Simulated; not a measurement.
# Eu2Si2K2S8, PBE: a self-consistent calculation at fixed positions

Program: an electronic-structure code (development build), plane waves with its own PAW datasets. The cell matches entry 4319634 of the Crystallography Open Database, at 1.042 times its volume per atom.

## Input

Lengths are in Å, energies in eV and positions fractional. Keys for the starting density, mixing and convergence are left out.

```yaml
crystal:
  lattice:
    - [6.515842, 0.0, 0.0]
    - [0.0, 6.674023, 0.0]
    - [-2.65953, 0.0, 8.268579]
  atoms:
    - { symbol: Eu, position: [0.27007, 0.21137, 0.44926] }
    - { symbol: Eu, position: [0.72993, 0.71137, 0.55074] }
    - { symbol: Si, position: [0.7165, 0.1785, 0.32] }
    - { symbol: Si, position: [0.2835, 0.6785, 0.68] }
    - { symbol: K, position: [0.2251, 0.1914, 0.934] }
    - { symbol: K, position: [0.7749, 0.6914, 0.066] }
    - { symbol: S, position: [0.4811, 0.9418, 0.7095] }
    - { symbol: S, position: [0.5189, 0.4418, 0.2905] }
    - { symbol: S, position: [0.5205, 0.4424, 0.7267] }
    - { symbol: S, position: [0.4795, 0.9424, 0.2733] }
    - { symbol: S, position: [0.9116, 0.1777, 0.1645] }
    - { symbol: S, position: [0.0884, 0.6777, 0.8355] }
    - { symbol: S, position: [0.0858, 0.6324, 0.4343] }
    - { symbol: S, position: [0.9142, 0.1324, 0.5657] }
kpoints:
  mp_grid: { grid: [3, 3, 2], shift: [0.0, 0.5, 0.0] }
magnetization:
  spin_polarized: false
scf:
  occupations: { method: fermi_dirac }
  lower_state_search: "off"
hamiltonian:
  pseudopotentials: { kind: paw }
  xc: pbe
basis:
  ecutwfc: 420
```

## Result

- Free energy: -29102.6090 eV per cell, -2078.7578 eV per atom (its zero depends on the PAW datasets)
- Energy extrapolated to zero smearing: -29101.7713 eV per cell
- Valence electrons: 108
- k-points at the start of the run: 8
- Spin: not polarised

Electrons near each atom are the smooth valence density's integral over a sphere (radii in Å: Eu 1.40, Si 1.40, K 1.40, S 1.32). The spheres may overlap, only waves up to 11 Å⁻¹ are summed, and the values aren't ionic charges.

| Atom | Electrons |
|---|---|
| Eu 1 | 14.65 |
| Eu 2 | 14.65 |
| Si 3 | 4.07 |
| Si 4 | 4.07 |
| K 5 | 7.81 |
| K 6 | 7.81 |
| S 7 | 5.43 |
| S 8 | 5.43 |
| S 9 | 5.41 |
| S 10 | 5.41 |
| S 11 | 5.41 |
| S 12 | 5.41 |
| S 13 | 5.41 |
| S 14 | 5.41 |

Long-wave Fourier components of the smooth valence density, as the integral over the cell of the density times exp(-iG·r), in electrons:

| h k l | d, Å | Re | Im |
|---|---|---|---|
| 0 0 1 | 8.269 | -25.9 | 0.00 |
| 1 0 0 | 6.203 | -5.21 | 0.00 |
| 1 0 -1 | 5.905 | 2.02 | 0.00 |
| 0 1 1 | 5.193 | -11.4 | -3.18 |
| 0 1 -1 | 5.193 | 11.4 | 3.18 |
| 1 1 0 | 4.543 | -24.8 | -5.95 |
| 1 -1 0 | 4.543 | 24.8 | -5.95 |
| 1 1 -1 | 4.423 | 10.2 | -0.92 |
| 1 -1 -1 | 4.423 | -10.2 | -0.92 |
| 1 0 1 | 4.362 | 8.60 | 0.00 |
| 0 0 2 | 4.134 | 12.5 | 0.00 |
| 1 0 -2 | 4.062 | -11.9 | 0.00 |
| 1 1 1 | 3.651 | 7.77 | -0.18 |
| 1 -1 1 | 3.651 | -7.77 | -0.18 |

This state isn't known to be the ground state. Spin polarisation was switched off, and a magnetic state may lie much lower.
